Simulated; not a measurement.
# Br4Au4, ωPBEh: a self-consistent calculation at fixed positions

Program: an electronic-structure code (development build), plane waves with its own PAW datasets. The cell is strained, with displaced atoms. It was generated, and needn't be a real material.

## Input

Lengths are in Å, energies in eV and positions fractional. Keys for the starting density, mixing and convergence are left out.

```yaml
crystal:
  lattice:
    - [4.352547, 0.067104, -0.043351]
    - [0.067104, 4.411429, -0.092855]
    - [-0.122565, -0.262528, 12.255665]
  atoms:
    - { symbol: Br, position: [0.240623, 0.256404, 0.158861] }
    - { symbol: Br, position: [0.254081, 0.257992, 0.658928] }
    - { symbol: Br, position: [0.747745, 0.755297, 0.343696] }
    - { symbol: Br, position: [0.745083, 0.746843, 0.844081] }
    - { symbol: Au, position: [0.997046, 0.9975, 0.997577] }
    - { symbol: Au, position: [0.509113, 0.983979, 0.501436] }
    - { symbol: Au, position: [0.48829, 0.505257, 0.003399] }
    - { symbol: Au, position: [0.990156, 0.495535, 0.494553] }
kpoints:
  mp_grid: { grid: [3, 3, 1], shift: [0, 0, 0] }
magnetization:
  spin_polarized: false
scf:
  occupations: { method: fermi_dirac }
hamiltonian:
  pseudopotentials: { kind: paw }
  xc: wpbeh
basis:
  ecutwfc: 420
```

## Result

The hybrid ran on the mesh above. Its free energy and density were then corrected to a 4×4×2 mesh, by adding the change that a PBE run showed between the two meshes.

- Free energy: -63702.5005 eV per cell, -7962.8126 eV per atom (its zero depends on the PAW datasets)
- Valence electrons: 104
- k-points at the start of the run: 5
- Spin: not polarised

Electrons near each atom are the smooth valence density's integral over a sphere (radii in Å: Br 1.40, Au 1.40). The spheres may overlap, only waves up to 11 Å⁻¹ are summed, and the values aren't ionic charges.

| Atom | Electrons |
|---|---|
| Br 1 | 6.12 |
| Br 2 | 6.10 |
| Br 3 | 6.22 |
| Br 4 | 6.14 |
| Au 5 | 17.84 |
| Au 6 | 17.85 |
| Au 7 | 17.74 |
| Au 8 | 17.80 |

Long-wave Fourier components of the smooth valence density, as its integral over the cell times exp(-iG·r), in electrons:

| h k l | d, Å | Re | Im |
|---|---|---|---|
| 0 0 1 | 12.246 | 0.02 | -0.57 |
| 0 0 2 | 6.123 | 57.9 | 0.78 |
| 0 1 0 | 4.407 | -0.41 | 1.81 |
| 1 0 0 | 4.350 | -0.02 | 0.95 |
| 0 1 -1 | 4.203 | -0.02 | -1.29 |
| 1 0 -1 | 4.124 | 0.19 | -2.06 |
| 0 1 1 | 4.092 | -0.05 | 0.59 |
| 0 0 3 | 4.082 | 0.05 | -1.34 |
| 1 0 1 | 4.075 | 0.21 | -2.95 |
| 0 1 -2 | 3.650 | 13.9 | 1.72 |
| 1 0 -2 | 3.579 | 13.6 | -0.76 |
| 1 0 2 | 3.515 | -13.2 | 2.94 |
| 0 1 2 | 3.508 | -13.0 | 2.03 |
| 1 1 0 | 3.143 | -11.9 | -0.63 |

This state isn't known to be the ground state.
